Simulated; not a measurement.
# Rh2H8Bi4, a composed functional: a self-consistent calculation at fixed positions

Program: an electronic-structure code (development build), plane waves with its own PAW datasets. The cell is a known structure type with other elements put in, at an estimated volume. It was generated, and needn't be a real material.

## Input

Lengths are in Å, energies in eV and positions fractional. Keys for the starting density, mixing and convergence are left out.

```yaml
crystal:
  lattice:
    - [5.407785, 0.0, 0.0]
    - [0.0, 5.407785, 0.0]
    - [0.0, 0.0, 7.832667]
  atoms:
    - { symbol: Rh, position: [0.0, 0.0, 0.0] }
    - { symbol: Rh, position: [0.5, 0.5, 0.5] }
    - { symbol: H, position: [0.201, 0.201, 0.0] }
    - { symbol: H, position: [0.299, 0.701, 0.5] }
    - { symbol: H, position: [0.799, 0.799, 0.0] }
    - { symbol: H, position: [0.701, 0.299, 0.5] }
    - { symbol: H, position: [0.0, 0.0, 0.195] }
    - { symbol: H, position: [0.5, 0.5, 0.695] }
    - { symbol: H, position: [0.5, 0.5, 0.305] }
    - { symbol: H, position: [0.0, 0.0, 0.805] }
    - { symbol: Bi, position: [0.0, 0.5, 0.25] }
    - { symbol: Bi, position: [0.0, 0.5, 0.75] }
    - { symbol: Bi, position: [0.5, 0.0, 0.25] }
    - { symbol: Bi, position: [0.5, 0.0, 0.75] }
kpoints:
  mp_grid: { grid: [4, 4, 3], shift: [0.0, 0.0, 0.0] }
magnetization:
  spin_polarized: false
scf:
  occupations: { method: fermi_dirac }
  lower_state_search: "off"
hamiltonian:
  pseudopotentials: { kind: paw }
  xc: { exchange: r2scan, correlation: pbe }
basis:
  ecutwfc: 500
```

## Result

- Free energy: -62586.8786 eV per cell, -4470.4913 eV per atom (its zero depends on the PAW datasets)
- Energy extrapolated to zero smearing: -62586.7631 eV per cell
- Valence electrons: 102
- k-points at the start of the run: 12
- Spin: not polarised

Electrons near each atom are the smooth valence density's integral over a sphere (radii in Å: Rh 1.40, H 0.66, Bi 1.40). The spheres may overlap, only waves up to 11 Å⁻¹ are summed, and the values aren't ionic charges.

| Atom | Electrons |
|---|---|
| Rh 1 | 16.89 |
| Rh 2 | 16.89 |
| H 3 | 0.73 |
| H 4 | 0.73 |
| H 5 | 0.73 |
| H 6 | 0.73 |
| H 7 | 0.72 |
| H 8 | 0.72 |
| H 9 | 0.72 |
| H 10 | 0.72 |
| Bi 11 | 12.54 |
| Bi 12 | 12.54 |
| Bi 13 | 12.54 |
| Bi 14 | 12.54 |

Long-wave Fourier components of the smooth valence density, as its integral over the cell times exp(-iG·r), in electrons:

| h k l | d, Å | Re | Im |
|---|---|---|---|
| 0 1 1 | 4.450 | 29.5 | 0.00 |
| 0 1 -1 | 4.450 | 29.5 | 0.00 |
| 1 0 1 | 4.450 | 29.5 | 0.00 |
| 1 0 -1 | 4.450 | 29.5 | 0.00 |
| 0 0 2 | 3.916 | -12.9 | 0.00 |
| 1 1 0 | 3.824 | -10.1 | 0.00 |
| 1 -1 0 | 3.824 | -10.1 | 0.00 |
| 1 1 1 | 3.436 | -2.65 | 0.00 |
| 1 1 -1 | 3.436 | -2.65 | 0.00 |
| 1 -1 1 | 3.436 | 2.65 | 0.00 |
| 1 -1 -1 | 3.436 | 2.65 | 0.00 |
| 1 1 2 | 2.736 | 46.1 | 0.00 |
| 1 1 -2 | 2.736 | 46.1 | 0.00 |
| 1 -1 2 | 2.736 | 46.1 | 0.00 |

This state isn't known to be the ground state.
